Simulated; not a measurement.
# O6Lu2Cs4, r2SCAN: a self-consistent calculation at fixed positions

Program: an electronic-structure code (development build), plane waves with its own PAW datasets. The cell is a known structure type with other elements put in, then strained and with its atoms displaced. It was generated, and needn't be a real material.

## Input

Lengths are in Å, energies in eV and positions fractional. Keys for the starting density, mixing and convergence are left out.

```yaml
crystal:
  lattice:
    - [5.629164, 3.755874, -0.072114]
    - [5.709021, -3.87449, -0.08035]
    - [0.08543, -0.006854, -6.374276]
  atoms:
    - { symbol: O, position: [0.128641, 0.115391, 0.992649] }
    - { symbol: O, position: [0.882466, 0.89657, 0.502435] }
    - { symbol: O, position: [0.893209, 0.875823, 0.005156] }
    - { symbol: O, position: [0.099411, 0.120093, 0.485306] }
    - { symbol: Lu, position: [0.071375, 0.909575, 0.758208] }
    - { symbol: Lu, position: [0.921268, 0.092966, 0.243856] }
    - { symbol: Cs, position: [0.472443, 0.191153, 0.74467] }
    - { symbol: Cs, position: [0.517427, 0.821382, 0.242165] }
    - { symbol: Cs, position: [0.803164, 0.534689, 0.727647] }
    - { symbol: Cs, position: [0.18303, 0.468621, 0.263323] }
    - { symbol: O, position: [0.334593, 0.656622, 0.825389] }
    - { symbol: O, position: [0.657676, 0.346323, 0.289723] }
kpoints:
  mp_grid: { grid: [3, 3, 3], shift: [0.0, 0.0, 0.5] }
magnetization:
  spin_polarized: false
scf:
  occupations: { method: fermi_dirac }
  lower_state_search: "off"
hamiltonian:
  pseudopotentials: { kind: paw }
  xc: r2scan
basis:
  ecutwfc: 500
```

## Result

- Free energy: -55652.2687 eV per cell, -4637.6891 eV per atom (its zero depends on the PAW datasets)
- Energy extrapolated to zero smearing: -55652.0574 eV per cell
- Valence electrons: 122
- k-points at the start of the run: 14
- Spin: not polarised

Electrons near each atom are the smooth valence density's integral over a sphere (radii in Å: O 0.95, Lu 1.40, Cs 1.40). The spheres may overlap, only waves up to 11 Å⁻¹ are summed, and the values aren't ionic charges.

| Atom | Electrons |
|---|---|
| O 1 | 5.64 |
| O 2 | 5.64 |
| O 3 | 5.68 |
| O 4 | 5.65 |
| Lu 5 | 23.42 |
| Lu 6 | 23.47 |
| Cs 7 | 6.70 |
| Cs 8 | 6.70 |
| Cs 9 | 6.70 |
| Cs 10 | 6.70 |
| O 11 | 5.58 |
| O 12 | 5.59 |

Long-wave Fourier components of the smooth valence density, as its integral over the cell times exp(-iG·r), in electrons:

| h k l | d, Å | Re | Im |
|---|---|---|---|
| 0 1 0 | 6.391 | 40.6 | -0.55 |
| 0 0 1 | 6.372 | 1.90 | -0.92 |
| 1 0 0 | 6.268 | 42.9 | 0.48 |
| 1 1 0 | 5.667 | 44.5 | 0.63 |
| 0 1 1 | 4.550 | -21.6 | 4.34 |
| 1 0 1 | 4.499 | 19.3 | -4.58 |
| 0 1 -1 | 4.476 | 25.2 | 4.43 |
| 1 0 -1 | 4.439 | -18.8 | -4.89 |
| 1 1 1 | 4.292 | -2.63 | -0.19 |
| 1 1 -1 | 4.179 | 7.30 | 0.31 |
| 1 -1 0 | 3.815 | 32.1 | 0.34 |
| 1 2 0 | 3.414 | 21.2 | 0.41 |
| 2 1 0 | 3.358 | 27.3 | 1.92 |
| 1 -1 -1 | 3.276 | -36.2 | 0.03 |

This state isn't known to be the ground state.
